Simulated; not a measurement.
# K4Cu2Sc2, PBE: a self-consistent calculation at fixed positions

Program: an electronic-structure code (development build), plane waves with its own PAW datasets. The cell is a known structure type with other elements put in, then strained and with its atoms displaced. It was generated, and needn't be a real material.

## Input

Lengths are in Å, energies in eV and positions fractional. Keys for the starting density, mixing and convergence are left out.

```yaml
crystal:
  lattice:
    - [5.131217, 4.032658, -0.016052]
    - [5.209107, -4.130748, 0.012075]
    - [0.002392, 0.021308, -6.186517]
  atoms:
    - { symbol: K, position: [0.694056, 0.977228, 0.788541] }
    - { symbol: K, position: [0.309375, 0.045598, 0.234399] }
    - { symbol: K, position: [0.980566, 0.689537, 0.244209] }
    - { symbol: K, position: [0.050322, 0.310512, 0.752843] }
    - { symbol: Cu, position: [0.520804, 0.483248, 0.979508] }
    - { symbol: Cu, position: [0.514112, 0.491417, 0.533943] }
    - { symbol: Sc, position: [0.238799, 0.780535, 0.73283] }
    - { symbol: Sc, position: [0.763452, 0.263539, 0.258671] }
kpoints:
  mp_grid: { grid: [3, 3, 3], shift: [0.5, 0.5, 0.0] }
magnetization:
  spin_polarized: false
scf:
  occupations: { method: gaussian, width: 0.0285 }
  lower_state_search: "off"
hamiltonian:
  pseudopotentials: { kind: paw }
  xc: pbe
basis:
  ecutwfc: 420
```

## Result

- Free energy: -23667.2741 eV per cell, -2958.4093 eV per atom (its zero depends on the PAW datasets)
- Energy extrapolated to zero smearing: -23667.2701 eV per cell
- Valence electrons: 96
- k-points at the start of the run: 14
- Spin: not polarised

Electrons near each atom are the smooth valence density's integral over a sphere (radii in Å: K 1.40, Cu 1.40, Sc 1.40). The spheres may overlap, only waves up to 11 Å⁻¹ are summed, and the values aren't ionic charges.

| Atom | Electrons |
|---|---|
| K 1 | 7.87 |
| K 2 | 7.86 |
| K 3 | 7.86 |
| K 4 | 7.89 |
| Cu 5 | 18.26 |
| Cu 6 | 18.29 |
| Sc 7 | 9.42 |
| Sc 8 | 9.47 |

Long-wave Fourier components of the smooth valence density, as its integral over the cell times exp(-iG·r), in electrons:

| h k l | d, Å | Re | Im |
|---|---|---|---|
| 0 1 0 | 6.466 | -25.5 | -4.05 |
| 1 0 0 | 6.348 | -24.7 | 2.53 |
| 0 0 1 | 6.186 | 1.68 | 5.82 |
| 1 1 0 | 5.170 | 36.3 | -2.17 |
| 0 1 -1 | 4.481 | 7.87 | 2.23 |
| 0 1 1 | 4.459 | -4.35 | -4.51 |
| 1 0 1 | 4.444 | 5.56 | -3.79 |
| 1 0 -1 | 4.417 | -6.90 | 7.82 |
| 1 -1 0 | 4.081 | 13.2 | -8.07 |
| 1 1 1 | 3.969 | -2.37 | 6.61 |
| 1 1 -1 | 3.965 | -2.02 | -4.13 |
| 1 -1 1 | 3.417 | -18.5 | 5.17 |
| 1 -1 -1 | 3.396 | 19.6 | -6.37 |
| 0 2 0 | 3.233 | 18.8 | 6.97 |

This state isn't known to be the ground state.
